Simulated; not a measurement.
# FeSi8C9, r2SCAN: a self-consistent calculation at fixed positions

Program: an electronic-structure code (development build), plane waves with its own PAW datasets. The cell is a slab in vacuum. It was generated, and needn't be a real material.

## Input

Lengths are in Å, energies in eV and positions fractional. Keys for the starting density, mixing and convergence are left out.

```yaml
crystal:
  lattice:
    - [9.2166226, 0.0, 0.0]
    - [-4.6083113, 7.98182931, 0.0]
    - [0.0, 0.0, 12.0]
  atoms:
    - { symbol: Fe, position: [0.0, 0.0, 0.5], spin: 5.0 }
    - { symbol: Si, position: [0.0, 0.333333333, 0.5] }
    - { symbol: Si, position: [0.0, 0.666666667, 0.5] }
    - { symbol: Si, position: [0.333333333, 0.0, 0.5] }
    - { symbol: Si, position: [0.333333333, 0.333333333, 0.5] }
    - { symbol: Si, position: [0.333333333, 0.666666667, 0.5] }
    - { symbol: Si, position: [0.666666667, 0.0, 0.5] }
    - { symbol: Si, position: [0.666666667, 0.333333333, 0.5] }
    - { symbol: Si, position: [0.666666667, 0.666666667, 0.5] }
    - { symbol: C, position: [0.111111111, 0.222222222, 0.5] }
    - { symbol: C, position: [0.111111111, 0.555555556, 0.5] }
    - { symbol: C, position: [0.111111111, 0.888888889, 0.5] }
    - { symbol: C, position: [0.444444444, 0.222222222, 0.5] }
    - { symbol: C, position: [0.444444444, 0.555555556, 0.5] }
    - { symbol: C, position: [0.444444444, 0.888888889, 0.5] }
    - { symbol: C, position: [0.777777778, 0.222222222, 0.5] }
    - { symbol: C, position: [0.777777778, 0.555555556, 0.5] }
    - { symbol: C, position: [0.777777778, 0.888888889, 0.5] }
kpoints:
  mp_grid: { grid: [3, 3, 1], shift: [0.0, 0.0, 0.0] }
magnetization:
  spin_polarized: true
scf:
  occupations: { method: gaussian, width: 0.0838 }
hamiltonian:
  pseudopotentials: { kind: paw }
  xc: r2scan
basis:
  ecutwfc: 500
total_charge: -1
```

## Result

- Free energy: -11854.8730 eV per cell, -658.6041 eV per atom (its zero depends on the PAW datasets)
- Energy extrapolated to zero smearing: -11854.8675 eV per cell
- Valence electrons: 85
- k-points at the start of the run: 3
- Spin: collinear
- Total spin moment of the cell: about 3.0 μB

Electrons near each atom are the smooth valence density's integral over a sphere (radii in Å: Fe 1.40, Si 1.40, C 1.06). The spheres may overlap, only waves up to 11 Å⁻¹ are summed, and the values aren't ionic charges. The spin moments are the program's own, from other spheres that don't overlap.

| Atom | Electrons | Spin moment, μB |
|---|---|---|
| Fe 1 | 16.70 | 2.13 |
| Si 2 | 4.51 | 0.02 |
| Si 3 | 4.51 | 0.02 |
| Si 4 | 4.51 | 0.02 |
| Si 5 | 4.51 | 0.02 |
| Si 6 | 4.51 | 0.01 |
| Si 7 | 4.51 | 0.02 |
| Si 8 | 4.52 | 0.00 |
| Si 9 | 4.51 | 0.02 |
| C 10 | 4.24 | -0.05 |
| C 11 | 4.26 | 0.00 |
| C 12 | 4.24 | -0.05 |
| C 13 | 4.27 | -0.01 |
| C 14 | 4.26 | 0.00 |
| C 15 | 4.26 | 0.00 |
| C 16 | 4.27 | -0.01 |
| C 17 | 4.27 | -0.01 |
| C 18 | 4.24 | -0.05 |

Long-wave Fourier components of the smooth valence density, as its integral over the cell times exp(-iG·r), in electrons:

| h k l | d, Å | Re | Im |
|---|---|---|---|
| 0 0 1 | 12.000 | -80.7 | 0.00 |
| 0 1 0 | 7.982 | 12.0 | 0.01 |
| 1 0 0 | 7.982 | 12.0 | -0.01 |
| 1 -1 0 | 7.982 | 12.0 | 0.01 |
| 0 1 1 | 6.646 | -11.8 | -0.01 |
| 0 1 -1 | 6.646 | -11.8 | -0.01 |
| 1 0 1 | 6.646 | -11.8 | 0.01 |
| 1 0 -1 | 6.646 | -11.8 | 0.01 |
| 1 -1 1 | 6.646 | -11.8 | -0.01 |
| 1 -1 -1 | 6.646 | -11.8 | -0.01 |
| 0 0 2 | 6.000 | 69.5 | 0.00 |
| 0 1 2 | 4.796 | 11.3 | 0.00 |
| 0 1 -2 | 4.796 | 11.3 | 0.00 |
| 1 0 2 | 4.796 | 11.3 | 0.00 |

This state isn't known to be the ground state.
